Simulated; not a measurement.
# Au4Ni2, r2SCAN: a self-consistent calculation at fixed positions

Program: an electronic-structure code (development build), plane waves with its own PAW datasets. The cell is a known structure type with other elements put in, at an estimated volume. It was generated, and needn't be a real material.

## Input

Lengths are in Å, energies in eV and positions fractional. Keys for the starting density, mixing and convergence are left out.

```yaml
crystal:
  lattice:
    - [-4.56746596, 0.0, 0.0]
    - [0.0, 0.0, 4.69033145]
    - [0.0, 4.13548803, 2.34516523]
  atoms:
    - { symbol: Au, position: [0.5, 0.83, 0.34] }
    - { symbol: Au, position: [0.5, 0.17, 0.66] }
    - { symbol: Au, position: [0.0, 0.39, 0.34] }
    - { symbol: Au, position: [0.0, 0.73, 0.66] }
    - { symbol: Ni, position: [0.0, 0.06, 0.0] }
    - { symbol: Ni, position: [0.5, 0.5, 0.0] }
kpoints:
  mp_grid: { grid: [4, 5, 4], shift: [0.0, 0.0, 0.5] }
magnetization:
  spin_polarized: false
scf:
  occupations: { method: fermi_dirac }
  lower_state_search: "off"
hamiltonian:
  pseudopotentials: { kind: paw }
  xc: r2scan
basis:
  ecutwfc: 500
```

## Result

- Free energy: -64343.5692 eV per cell, -10723.9282 eV per atom (its zero depends on the PAW datasets)
- Energy extrapolated to zero smearing: -64343.5038 eV per cell
- Valence electrons: 112
- k-points at the start of the run: 30
- Spin: not polarised

Electrons near each atom are the smooth valence density's integral over a sphere (radii in Å: Au 1.40, Ni 1.38). The spheres may overlap, only waves up to 11 Å⁻¹ are summed, and the values aren't ionic charges.

| Atom | Electrons |
|---|---|
| Au 1 | 18.10 |
| Au 2 | 18.10 |
| Au 3 | 18.10 |
| Au 4 | 18.10 |
| Ni 5 | 17.57 |
| Ni 6 | 17.57 |

Long-wave Fourier components of the smooth valence density, as its integral over the cell times exp(-iG·r), in electrons:

| h k l | d, Å | Re | Im |
|---|---|---|---|
| 0 0 1 | 4.136 | -0.39 | 0.00 |
| 0 1 0 | 4.080 | -0.10 | -0.52 |
| 0 1 1 | 4.080 | -0.10 | -0.52 |
| 1 1 0 | 3.043 | 4.41 | -0.84 |
| 1 -1 0 | 3.043 | 4.41 | 0.84 |
| 1 1 1 | 3.043 | 4.41 | -0.84 |
| 1 -1 -1 | 3.043 | 4.41 | 0.84 |
| 0 1 -1 | 2.377 | -2.11 | -11.1 |
| 0 1 2 | 2.377 | -2.11 | -11.1 |
| 0 2 1 | 2.345 | 51.5 | -20.4 |
| 2 0 0 | 2.284 | 57.9 | 0.00 |
| 1 1 2 | 2.108 | 50.8 | -9.70 |
| 1 1 -1 | 2.108 | 50.8 | -9.70 |
| 1 -1 1 | 2.108 | 50.8 | 9.70 |

This state isn't known to be the ground state.
